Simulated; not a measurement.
# I2Cl6Pd, PBE: a self-consistent calculation at fixed positions

Program: an electronic-structure code (development build), plane waves with its own PAW datasets. The cell is a known structure type with other elements put in, then strained and with its atoms displaced. It was generated, and needn't be a real material.

## Input

Lengths are in Å, energies in eV and positions fractional. Keys for the starting density, mixing and convergence are left out.

```yaml
crystal:
  lattice:
    - [0.057216, 5.128785, 5.220459]
    - [5.165724, 0.019712, 5.257963]
    - [5.192466, 5.193031, -0.00703]
  atoms:
    - { symbol: I, position: [0.250832, 0.244545, 0.25112] }
    - { symbol: I, position: [0.755754, 0.775775, 0.715584] }
    - { symbol: Cl, position: [0.72784, 0.243462, 0.225884] }
    - { symbol: Cl, position: [0.208803, 0.779005, 0.226665] }
    - { symbol: Cl, position: [0.21446, 0.787337, 0.790672] }
    - { symbol: Cl, position: [0.747317, 0.23768, 0.771018] }
    - { symbol: Cl, position: [0.215473, 0.232628, 0.769283] }
    - { symbol: Cl, position: [0.766628, 0.784964, 0.231833] }
    - { symbol: Pd, position: [0.963835, 0.007781, 0.031494] }
kpoints:
  mp_grid: { grid: [3, 3, 3], shift: [0.0, 0.5, 0.0] }
magnetization:
  spin_polarized: false
scf:
  occupations: { method: fermi_dirac }
  lower_state_search: "off"
hamiltonian:
  pseudopotentials: { kind: paw }
  xc: pbe
basis:
  ecutwfc: 420
```

## Result

- Free energy: -28474.8963 eV per cell, -3163.8774 eV per atom (its zero depends on the PAW datasets)
- Energy extrapolated to zero smearing: -28474.6490 eV per cell
- Valence electrons: 94
- k-points at the start of the run: 14
- Spin: not polarised

Electrons near each atom are the smooth valence density's integral over a sphere (radii in Å: I 1.40, Cl 1.28, Pd 1.40). The spheres may overlap, only waves up to 11 Å⁻¹ are summed, and the values aren't ionic charges.

| Atom | Electrons |
|---|---|
| I 1 | 14.79 |
| I 2 | 14.78 |
| Cl 3 | 6.16 |
| Cl 4 | 6.12 |
| Cl 5 | 6.07 |
| Cl 6 | 6.04 |
| Cl 7 | 6.03 |
| Cl 8 | 6.16 |
| Pd 9 | 17.50 |

Long-wave Fourier components of the smooth valence density, as its integral over the cell times exp(-iG·r), in electrons:

| h k l | d, Å | Re | Im |
|---|---|---|---|
| 0 0 1 | 6.020 | 17.7 | -3.47 |
| 1 1 1 | 6.010 | 23.1 | -0.04 |
| 0 1 0 | 5.978 | 23.6 | -1.32 |
| 1 0 0 | 5.921 | 19.5 | 3.88 |
| 1 1 0 | 5.242 | -1.12 | 6.90 |
| 1 0 1 | 5.150 | -1.18 | -1.45 |
| 0 1 1 | 5.150 | -1.35 | -4.42 |
| 0 1 -1 | 3.690 | 27.2 | -1.28 |
| 1 2 1 | 3.685 | 28.8 | -0.57 |
| 1 1 2 | 3.672 | 28.3 | -0.70 |
| 1 0 -1 | 3.663 | 26.7 | 1.19 |
| 2 1 1 | 3.658 | 27.8 | 2.08 |
| 1 -1 0 | 3.612 | 27.5 | 1.56 |
| 1 2 0 | 3.159 | 6.67 | 2.37 |

This state isn't known to be the ground state.
